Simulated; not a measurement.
# Pt8Na4, r2SCAN: a self-consistent calculation at fixed positions

Program: an electronic-structure code (development build), plane waves with its own PAW datasets. The cell is strained, with displaced atoms. It was generated, and needn't be a real material.

## Input

Lengths are in Å, energies in eV and positions fractional. Keys for the starting density, mixing and convergence are left out.

```yaml
crystal:
  lattice:
    - [-3.719754, 7.392491, 3.89995]
    - [3.411923, -0.038486, 3.669091]
    - [3.51172, 3.66137, -0.138283]
  atoms:
    - { symbol: Pt, position: [0.243031, 0.748207, 0.509285] }
    - { symbol: Pt, position: [0.75493, 0.235408, 0.49289] }
    - { symbol: Pt, position: [0.000836, 0.520791, 0.47957] }
    - { symbol: Pt, position: [0.480793, 0.99955, 0.498192] }
    - { symbol: Pt, position: [0.250767, 0.765409, 0.983765] }
    - { symbol: Pt, position: [0.751461, 0.247886, 0.995077] }
    - { symbol: Pt, position: [0.261296, 0.241488, 0.495239] }
    - { symbol: Pt, position: [0.74028, 0.741442, 0.515886] }
    - { symbol: Na, position: [0.065354, 0.173212, 0.119035] }
    - { symbol: Na, position: [0.55534, 0.682579, 0.129939] }
    - { symbol: Na, position: [0.439047, 0.311153, 0.868854] }
    - { symbol: Na, position: [0.934546, 0.813899, 0.867021] }
kpoints:
  mp_grid: { grid: [2, 4, 4], shift: [0.5, 0.0, 0.5] }
magnetization:
  spin_polarized: false
scf:
  occupations: { method: fermi_dirac }
  lower_state_search: "off"
hamiltonian:
  pseudopotentials: { kind: paw }
  xc: r2scan
basis:
  ecutwfc: 500
```

## Result

- Free energy: -106252.1288 eV per cell, -8854.3441 eV per atom (its zero depends on the PAW datasets)
- Energy extrapolated to zero smearing: -106252.0648 eV per cell
- Valence electrons: 180
- k-points at the start of the run: 16
- Spin: not polarised

Electrons near each atom are the smooth valence density's integral over a sphere (radii in Å: Pt 1.40, Na 1.40). The spheres may overlap, only waves up to 11 Å⁻¹ are summed, and the values aren't ionic charges.

| Atom | Electrons |
|---|---|
| Pt 1 | 17.43 |
| Pt 2 | 17.32 |
| Pt 3 | 17.16 |
| Pt 4 | 17.39 |
| Pt 5 | 17.31 |
| Pt 6 | 17.19 |
| Pt 7 | 17.46 |
| Pt 8 | 17.29 |
| Na 9 | 8.46 |
| Na 10 | 8.45 |
| Na 11 | 8.46 |
| Na 12 | 8.46 |

Long-wave Fourier components of the smooth valence density, as its integral over the cell times exp(-iG·r), in electrons:

| h k l | d, Å | Re | Im |
|---|---|---|---|
| 1 0 0 | 8.695 | -1.05 | -2.36 |
| 1 0 1 | 4.458 | 1.23 | 0.30 |
| 0 1 0 | 4.455 | 3.32 | 2.04 |
| 2 0 0 | 4.348 | -34.4 | 3.90 |
| 0 0 1 | 4.320 | -34.7 | 1.58 |
| 0 1 1 | 4.208 | -2.80 | -0.66 |
| 1 -1 0 | 4.167 | -32.8 | -5.13 |
| 1 1 1 | 4.108 | 33.6 | -0.11 |
| 1 1 0 | 3.789 | 1.19 | -0.84 |
| 2 0 1 | 3.688 | 0.05 | -7.05 |
| 1 -1 -1 | 3.532 | 0.10 | 1.64 |
| 1 0 -1 | 3.465 | 0.64 | 2.37 |
| 2 1 1 | 3.362 | -1.29 | -3.53 |
| 2 -1 0 | 3.311 | -6.85 | 0.91 |

This state isn't known to be the ground state.
